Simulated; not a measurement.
# Nb5Pd4P4, PBE: a self-consistent calculation at fixed positions

Program: an electronic-structure code (development build), plane waves with its own PAW datasets. The cell is strained, with displaced atoms. It was generated, and needn't be a real material.

## Input

Lengths are in Å, energies in eV and positions fractional. Keys for the starting density, mixing and convergence are left out.

```yaml
crystal:
  lattice:
    - [0.004273, -0.002917, 3.664945]
    - [5.359906, -5.286321, 1.842659]
    - [5.174581, 5.105268, -1.830552]
  atoms:
    - { symbol: Nb, position: [0.947857, 0.997972, 0.003169] }
    - { symbol: Nb, position: [0.39481, 0.91826, 0.681627] }
    - { symbol: Nb, position: [0.317621, 0.304102, 0.909275] }
    - { symbol: Nb, position: [0.619228, 0.048646, 0.340489] }
    - { symbol: Nb, position: [0.704268, 0.697606, 0.068293] }
    - { symbol: Pd, position: [0.087194, 0.284241, 0.492683] }
    - { symbol: Pd, position: [0.344235, 0.443108, 0.280289] }
    - { symbol: Pd, position: [0.878763, 0.715427, 0.48468] }
    - { symbol: Pd, position: [0.638888, 0.50513, 0.716489] }
    - { symbol: P, position: [0.255772, 0.807202, 0.333952] }
    - { symbol: P, position: [0.103343, 0.72183, 0.811176] }
    - { symbol: P, position: [0.686457, 0.163602, 0.69376] }
    - { symbol: P, position: [0.981957, 0.309357, 0.188216] }
kpoints:
  mp_grid: { grid: [5, 3, 3], shift: [0.0, 0.5, 0.0] }
magnetization:
  spin_polarized: false
scf:
  occupations: { method: fermi_dirac }
  lower_state_search: "off"
hamiltonian:
  pseudopotentials: { kind: paw }
  xc: pbe
basis:
  ecutwfc: 420
```

## Result

- Free energy: -53681.2165 eV per cell, -4129.3243 eV per atom (its zero depends on the PAW datasets)
- Energy extrapolated to zero smearing: -53681.1176 eV per cell
- Valence electrons: 157
- k-points at the start of the run: 23
- Spin: not polarised

Electrons near each atom are the smooth valence density's integral over a sphere (radii in Å: Nb 1.40, Pd 1.40, P 1.39). The spheres may overlap, only waves up to 11 Å⁻¹ are summed, and the values aren't ionic charges.

| Atom | Electrons |
|---|---|
| Nb 1 | 11.47 |
| Nb 2 | 11.59 |
| Nb 3 | 11.35 |
| Nb 4 | 11.39 |
| Nb 5 | 11.29 |
| Pd 6 | 17.76 |
| Pd 7 | 18.01 |
| Pd 8 | 17.86 |
| Pd 9 | 17.46 |
| P 10 | 5.28 |
| P 11 | 5.16 |
| P 12 | 5.20 |
| P 13 | 6.30 |

Long-wave Fourier components of the smooth valence density, as its integral over the cell times exp(-iG·r), in electrons:

| h k l | d, Å | Re | Im |
|---|---|---|---|
| 0 1 0 | 7.525 | -13.0 | -2.37 |
| 0 0 1 | 7.269 | -19.5 | -0.14 |
| 0 1 1 | 5.265 | 2.45 | 0.86 |
| 0 1 -1 | 5.192 | 9.55 | 0.78 |
| 0 2 0 | 3.763 | -1.79 | 11.1 |
| 0 0 2 | 3.635 | 3.37 | 5.96 |
| 1 1 0 | 3.464 | -16.3 | 4.21 |
| 1 0 -1 | 3.459 | -0.68 | 5.86 |
| 1 1 -1 | 3.458 | -7.40 | -3.21 |
| 1 0 0 | 3.454 | -2.01 | 3.45 |
| 0 2 1 | 3.361 | 10.2 | 0.63 |
| 0 2 -1 | 3.322 | 10.6 | -3.70 |
| 0 1 2 | 3.291 | 25.5 | 5.22 |
| 0 1 -2 | 3.255 | 2.83 | 3.07 |

This state isn't known to be the ground state.
